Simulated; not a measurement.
# Na6Al2C4, r2SCAN: a self-consistent calculation at fixed positions

Program: an electronic-structure code (development build), plane waves with its own PAW datasets. The cell is a known structure type with other elements put in, then strained and with its atoms displaced. It was generated, and needn't be a real material.

## Input

Lengths are in Å, energies in eV and positions fractional. Keys for the starting density, mixing and convergence are left out.

```yaml
crystal:
  lattice:
    - [0.005394, -0.011291, 5.599134]
    - [6.278645, -0.005225, 0.006012]
    - [3.131537, 6.094797, -2.808818]
  atoms:
    - { symbol: Na, position: [0.269472, 0.473961, 0.047822] }
    - { symbol: Na, position: [0.784595, 0.518371, 0.024404] }
    - { symbol: Al, position: [0.267261, 0.970955, 0.017246] }
    - { symbol: Al, position: [0.789791, 0.984646, 0.037919] }
    - { symbol: C, position: [0.111692, 0.080694, 0.207054] }
    - { symbol: C, position: [0.89857, 0.888328, 0.824553] }
    - { symbol: C, position: [0.373585, 0.295556, 0.786841] }
    - { symbol: C, position: [0.614127, 0.724506, 0.185947] }
    - { symbol: Na, position: [0.303102, 0.989294, 0.639336] }
    - { symbol: Na, position: [0.712539, 0.000485, 0.375224] }
    - { symbol: Na, position: [0.210202, 0.624182, 0.402583] }
    - { symbol: Na, position: [0.799777, 0.396981, 0.601423] }
kpoints:
  mp_grid: { grid: [4, 3, 3], shift: [0.5, 0.0, 0.0] }
magnetization:
  spin_polarized: false
scf:
  occupations: { method: cold, width: 0.0447 }
  lower_state_search: "off"
hamiltonian:
  pseudopotentials: { kind: paw }
  xc: r2scan
basis:
  ecutwfc: 500
```

## Result

- Free energy: -11009.7747 eV per cell, -917.4812 eV per atom (its zero depends on the PAW datasets)
- Energy extrapolated to zero smearing: -11009.7751 eV per cell
- Valence electrons: 76
- k-points at the start of the run: 18
- Spin: not polarised

Electrons near each atom are the smooth valence density's integral over a sphere (radii in Å: Na 1.40, Al 1.40, C 1.06). The spheres may overlap, only waves up to 11 Å⁻¹ are summed, and the values aren't ionic charges.

| Atom | Electrons |
|---|---|
| Na 1 | 8.36 |
| Na 2 | 8.41 |
| Al 3 | 2.38 |
| Al 4 | 2.53 |
| C 5 | 3.49 |
| C 6 | 3.40 |
| C 7 | 3.30 |
| C 8 | 3.56 |
| Na 9 | 8.30 |
| Na 10 | 8.31 |
| Na 11 | 8.37 |
| Na 12 | 8.25 |

Long-wave Fourier components of the smooth valence density, as its integral over the cell times exp(-iG·r), in electrons:

| h k l | d, Å | Re | Im |
|---|---|---|---|
| 0 0 1 | 6.092 | 0.54 | -3.77 |
| 0 1 0 | 5.585 | -3.90 | 2.18 |
| 0 1 1 | 5.577 | -2.78 | 2.13 |
| 1 0 -1 | 5.095 | -1.04 | 0.74 |
| 1 0 0 | 5.080 | 1.33 | -0.45 |
| 1 1 0 | 4.183 | -1.39 | -0.09 |
| 1 -1 -1 | 4.175 | -0.69 | 0.57 |
| 1 1 -1 | 3.455 | -14.0 | 0.97 |
| 1 -1 -2 | 3.447 | 6.62 | 0.32 |
| 1 1 1 | 3.442 | 3.90 | -0.74 |
| 1 -1 0 | 3.441 | -4.60 | -0.53 |
| 0 1 -1 | 3.413 | -18.7 | -2.04 |
| 0 1 2 | 3.407 | -25.4 | 7.57 |
| 1 0 -2 | 3.294 | 4.70 | 0.98 |

This state isn't known to be the ground state.
